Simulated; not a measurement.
# O6Ba2Pb2, a composed functional: a self-consistent calculation at fixed positions

Program: an electronic-structure code (development build), plane waves with its own PAW datasets. The cell matches entry 1526064 of the Crystallography Open Database, at 0.975 times its volume per atom.

## Input

Lengths are in Å, energies in eV and positions fractional. Keys for the starting density, mixing and convergence are left out.

```yaml
crystal:
  lattice:
    - [0.04048, 4.204085, 4.228821]
    - [0.04048, -4.204085, 4.228821]
    - [4.200288, 0.0, -4.228821]
  atoms:
    - { symbol: O, position: [0.7235, 0.2765, 0.0] }
    - { symbol: O, position: [0.2765, 0.7235, 0.0] }
    - { symbol: Ba, position: [0.2532, 0.2532, 0.0042] }
    - { symbol: Ba, position: [0.7468, 0.7468, 0.9958] }
    - { symbol: Pb, position: [0.5, 0.0, 0.5] }
    - { symbol: Pb, position: [0.0, 0.5, 0.5] }
    - { symbol: O, position: [0.1926, 0.1926, 0.4476] }
    - { symbol: O, position: [0.8074, 0.8074, 0.5524] }
    - { symbol: O, position: [0.285, 0.715, 0.5] }
    - { symbol: O, position: [0.715, 0.285, 0.5] }
kpoints:
  mp_grid: { grid: [2, 2, 3], shift: [0, 0, 0] }
magnetization:
  spin_polarized: false
scf:
  occupations: { method: fermi_dirac }
hamiltonian:
  pseudopotentials: { kind: paw }
  xc: { preset: r2scan0, exx: 0.091 }
basis:
  ecutwfc: 500
```

## Result

The hybrid ran on the mesh above. Its free energy and density were then corrected to a 4×4×4 mesh, by adding the change that an r2SCAN run showed between the two meshes.

- Free energy: -39182.6674 eV per cell, -3918.2667 eV per atom (its zero depends on the PAW datasets)
- Valence electrons: 84
- k-points at the start of the run: 6
- Spin: not polarised

Electrons near each atom are the smooth valence density's integral over a sphere (radii in Å: O 0.95, Ba 1.40, Pb 1.40). The spheres may overlap, only waves up to 11 Å⁻¹ are summed, and the values aren't ionic charges.

| Atom | Electrons |
|---|---|
| O 1 | 5.72 |
| O 2 | 5.72 |
| Ba 3 | 7.37 |
| Ba 4 | 7.37 |
| Pb 5 | 12.27 |
| Pb 6 | 12.27 |
| O 7 | 5.72 |
| O 8 | 5.72 |
| O 9 | 5.72 |
| O 10 | 5.72 |

Long-wave Fourier components of the smooth valence density, as its integral over the cell times exp(-iG·r), in electrons:

| h k l | d, Å | Re | Im |
|---|---|---|---|
| 0 1 0 | 4.894 | -0.60 | 0.00 |
| 1 0 0 | 4.894 | -0.60 | 0.00 |
| 0 1 -1 | 4.862 | 0.31 | 0.00 |
| 1 0 -1 | 4.862 | 0.31 | 0.00 |
| 0 0 1 | 4.241 | -18.4 | 0.00 |
| 1 1 -1 | 4.229 | 18.1 | 0.00 |
| 1 -1 0 | 4.204 | -17.3 | 0.00 |
| 1 1 0 | 3.009 | -10.2 | 0.00 |
| 1 -1 1 | 2.986 | 12.5 | 0.00 |
| 1 -1 -1 | 2.986 | 12.5 | 0.00 |
| 0 2 -1 | 2.981 | -13.4 | 0.00 |
| 2 0 -1 | 2.981 | -13.4 | 0.00 |
| 1 1 -2 | 2.980 | -12.3 | 0.00 |
| 0 1 1 | 2.561 | -4.96 | 0.00 |

This state isn't known to be the ground state.
